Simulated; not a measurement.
# S4Sb4I4, PBE: a self-consistent calculation at fixed positions

Program: an electronic-structure code (development build), plane waves with its own PAW datasets. The cell is strained, with displaced atoms. It was generated, and needn't be a real material.

## Input

Lengths are in Å, energies in eV and positions fractional. Keys for the starting density, mixing and convergence are left out.

```yaml
crystal:
  lattice:
    - [8.267409, -0.010137, -0.014041]
    - [-0.012059, 9.81611, 0.011667]
    - [-0.00688, 0.004805, 4.068778]
  atoms:
    - { symbol: S, position: [0.831108, 0.10233, 0.211719] }
    - { symbol: S, position: [0.144421, 0.947499, 0.66228] }
    - { symbol: S, position: [0.335557, 0.451501, 0.259232] }
    - { symbol: S, position: [0.654583, 0.546907, 0.696071] }
    - { symbol: Sb, position: [0.091197, 0.121787, 0.276156] }
    - { symbol: Sb, position: [0.925193, 0.872721, 0.762709] }
    - { symbol: Sb, position: [0.605147, 0.390798, 0.308585] }
    - { symbol: Sb, position: [0.428384, 0.624579, 0.687134] }
    - { symbol: I, position: [0.50137, 0.793325, 0.236066] }
    - { symbol: I, position: [0.45831, 0.134327, 0.76101] }
    - { symbol: I, position: [0.043453, 0.70202, 0.243453] }
    - { symbol: I, position: [0.966938, 0.319818, 0.658669] }
kpoints:
  mp_grid: { grid: [2, 2, 5], shift: [0.5, 0.5, 0.0] }
magnetization:
  spin_polarized: false
scf:
  occupations: { method: fermi_dirac }
  lower_state_search: "off"
hamiltonian:
  pseudopotentials: { kind: paw }
  xc: pbe
basis:
  ecutwfc: 420
```

## Result

- Free energy: -59592.0244 eV per cell, -4966.0020 eV per atom (its zero depends on the PAW datasets)
- Energy extrapolated to zero smearing: -59592.0221 eV per cell
- Valence electrons: 152
- k-points at the start of the run: 10
- Spin: not polarised

Electrons near each atom are the smooth valence density's integral over a sphere (radii in Å: S 1.32, Sb 1.40, I 1.40). The spheres may overlap, only waves up to 11 Å⁻¹ are summed, and the values aren't ionic charges.

| Atom | Electrons |
|---|---|
| S 1 | 5.45 |
| S 2 | 5.91 |
| S 3 | 5.40 |
| S 4 | 5.93 |
| Sb 5 | 13.36 |
| Sb 6 | 13.49 |
| Sb 7 | 13.23 |
| Sb 8 | 13.65 |
| I 9 | 15.24 |
| I 10 | 15.06 |
| I 11 | 15.17 |
| I 12 | 15.16 |

Long-wave Fourier components of the smooth valence density, as its integral over the cell times exp(-iG·r), in electrons:

| h k l | d, Å | Re | Im |
|---|---|---|---|
| 0 1 0 | 9.816 | 1.66 | 3.87 |
| 1 0 0 | 8.267 | 0.29 | -3.44 |
| 1 -1 0 | 6.331 | 13.0 | -1.13 |
| 1 1 0 | 6.316 | 22.8 | -10.2 |
| 0 2 0 | 4.908 | -18.8 | -5.57 |
| 1 -2 0 | 4.225 | 12.3 | -9.26 |
| 1 2 0 | 4.216 | -29.1 | 10.9 |
| 2 0 0 | 4.134 | 59.8 | 1.06 |
| 0 0 1 | 4.069 | -15.8 | -2.59 |
| 2 -1 0 | 3.813 | 8.45 | -4.83 |
| 2 1 0 | 3.806 | -1.07 | 13.0 |
| 0 1 1 | 3.762 | 17.2 | 11.4 |
| 0 1 -1 | 3.756 | 0.21 | 1.76 |
| 1 0 -1 | 3.655 | 0.78 | 1.92 |

This state isn't known to be the ground state.
